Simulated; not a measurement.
# Sc2B4Os2P4, r2SCAN: a self-consistent calculation at fixed positions

Program: an electronic-structure code (development build), plane waves with its own PAW datasets. The cell is a stack of two films. It was generated, and needn't be a real material.

## Input

Lengths are in Å, energies in eV and positions fractional. Keys for the starting density, mixing and convergence are left out.

```yaml
crystal:
  lattice:
    - [5.48918, -0.010467, -0.007228]
    - [0.006303, -3.267424, -0.011805]
    - [-0.012931, 0.035071, 9.749325]
  atoms:
    - { symbol: Sc, position: [0.052671, 0.646612, 0.099355] }
    - { symbol: Sc, position: [0.544765, 0.633837, 0.277414] }
    - { symbol: B, position: [0.396088, 0.086538, 0.089389] }
    - { symbol: B, position: [0.867506, 0.116311, 0.29128] }
    - { symbol: B, position: [0.733763, 0.119801, 0.091868] }
    - { symbol: B, position: [0.219342, 0.102777, 0.272538] }
    - { symbol: Os, position: [0.923679, 0.70405, 0.798265] }
    - { symbol: Os, position: [0.405579, 0.142492, 0.527183] }
    - { symbol: P, position: [0.080403, 0.707939, 0.456879] }
    - { symbol: P, position: [0.737346, 0.692878, 0.602254] }
    - { symbol: P, position: [0.578484, 0.18985, 0.864277] }
    - { symbol: P, position: [0.239952, 0.198149, 0.721386] }
kpoints:
  mp_grid: { grid: [4, 6, 2], shift: [0.5, 0.5, 0.0] }
magnetization:
  spin_polarized: false
scf:
  occupations: { method: fermi_dirac }
  lower_state_search: "off"
hamiltonian:
  pseudopotentials: { kind: paw }
  xc: r2scan
basis:
  ecutwfc: 500
```

## Result

- Free energy: -30736.2573 eV per cell, -2561.3548 eV per atom (its zero depends on the PAW datasets)
- Energy extrapolated to zero smearing: -30736.1578 eV per cell
- Valence electrons: 86
- k-points at the start of the run: 24
- Spin: not polarised

Electrons near each atom are the smooth valence density's integral over a sphere (radii in Å: Sc 1.40, B 1.15, Os 1.40, P 1.39). The spheres may overlap, only waves up to 11 Å⁻¹ are summed, and the values aren't ionic charges.

| Atom | Electrons |
|---|---|
| Sc 1 | 9.73 |
| Sc 2 | 9.80 |
| B 3 | 2.71 |
| B 4 | 2.66 |
| B 5 | 2.73 |
| B 6 | 2.78 |
| Os 7 | 15.00 |
| Os 8 | 15.16 |
| P 9 | 4.60 |
| P 10 | 4.96 |
| P 11 | 4.43 |
| P 12 | 5.14 |

Long-wave Fourier components of the smooth valence density, as its integral over the cell times exp(-iG·r), in electrons:

| h k l | d, Å | Re | Im |
|---|---|---|---|
| 0 0 1 | 9.749 | -5.96 | 1.66 |
| 1 0 0 | 5.489 | 0.41 | -1.40 |
| 0 0 2 | 4.875 | -5.95 | -4.14 |
| 1 0 -1 | 4.788 | 19.0 | -1.47 |
| 1 0 1 | 4.778 | 10.9 | 15.8 |
| 1 0 -2 | 3.650 | -1.16 | -10.5 |
| 1 0 2 | 3.640 | -14.0 | -9.21 |
| 0 1 0 | 3.267 | -0.11 | 8.44 |
| 0 0 3 | 3.250 | -14.9 | -2.51 |
| 0 1 -1 | 3.105 | -6.38 | 5.93 |
| 0 1 1 | 3.091 | -6.08 | 10.8 |
| 1 1 0 | 2.812 | -15.3 | 10.3 |
| 1 -1 0 | 2.803 | 1.31 | -19.6 |
| 1 0 -3 | 2.800 | -2.27 | 20.6 |

This state isn't known to be the ground state.
